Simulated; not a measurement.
# Y3Ga3Mg3, PBE: a self-consistent calculation at fixed positions

Program: an electronic-structure code (development build), plane waves with its own PAW datasets. The cell matches entry 2216819 of the Crystallography Open Database, at 1.018 times its volume per atom.

## Input

Lengths are in Å, energies in eV and positions fractional. Keys for the starting density, mixing and convergence are left out.

```yaml
crystal:
  lattice:
    - [3.656657, 6.333514, 0.0]
    - [-3.656657, 6.333514, 0.0]
    - [0.0, 0.0, 4.44751]
  atoms:
    - { symbol: "Y", position: [0.57308, 0.42692, 0.5] }
    - { symbol: "Y", position: [0.42692, 0.0, 0.5] }
    - { symbol: "Y", position: [0.0, 0.57308, 0.5] }
    - { symbol: Ga, position: [0.3333, 0.3334, 0.0] }
    - { symbol: Ga, position: [0.6667, 0.6666, 0.0] }
    - { symbol: Ga, position: [0.0, 0.0, 0.5] }
    - { symbol: Mg, position: [0.2443, 0.7557, 0.0] }
    - { symbol: Mg, position: [0.7557, 0.0, 0.0] }
    - { symbol: Mg, position: [0.0, 0.2443, 0.0] }
kpoints:
  mp_grid: { grid: [3, 3, 4], shift: [0.0, 0.0, 0.0] }
magnetization:
  spin_polarized: false
scf:
  occupations: { method: fermi_dirac }
  lower_state_search: "off"
hamiltonian:
  pseudopotentials: { kind: paw }
  xc: pbe
basis:
  ecutwfc: 420
```

## Result

- Free energy: -28671.1244 eV per cell, -3185.6805 eV per atom (its zero depends on the PAW datasets)
- Energy extrapolated to zero smearing: -28671.0751 eV per cell
- Valence electrons: 102
- k-points at the start of the run: 12
- Spin: not polarised

Electrons near each atom are the smooth valence density's integral over a sphere (radii in Å: Y 1.40, Ga 1.40, Mg 1.40). The spheres may overlap, only waves up to 11 Å⁻¹ are summed, and the values aren't ionic charges.

| Atom | Electrons |
|---|---|
| Y 1 | 8.82 |
| Y 2 | 8.82 |
| Y 3 | 8.82 |
| Ga 4 | 12.09 |
| Ga 5 | 12.09 |
| Ga 6 | 12.04 |
| Mg 7 | 8.99 |
| Mg 8 | 8.98 |
| Mg 9 | 8.99 |

Long-wave Fourier components of the smooth valence density, as its integral over the cell times exp(-iG·r), in electrons:

| h k l | d, Å | Re | Im |
|---|---|---|---|
| 0 1 0 | 6.333 | 2.48 | 0.00 |
| 1 1 0 | 6.333 | 2.49 | 0.00 |
| 1 0 0 | 6.333 | 2.49 | 0.00 |
| 0 0 1 | 4.447 | 13.3 | 0.00 |
| 1 2 0 | 3.657 | 15.6 | 4.14 |
| 1 -1 0 | 3.657 | 15.6 | 4.14 |
| 2 1 0 | 3.657 | 15.6 | -4.14 |
| 0 1 1 | 3.640 | -6.83 | 0.00 |
| 0 1 -1 | 3.640 | -6.83 | 0.00 |
| 1 1 1 | 3.640 | -6.82 | 0.00 |
| 1 1 -1 | 3.640 | -6.82 | 0.00 |
| 1 0 1 | 3.640 | -6.82 | 0.00 |
| 1 0 -1 | 3.640 | -6.82 | 0.00 |
| 0 2 0 | 3.167 | 4.94 | 0.00 |

This state isn't known to be the ground state.
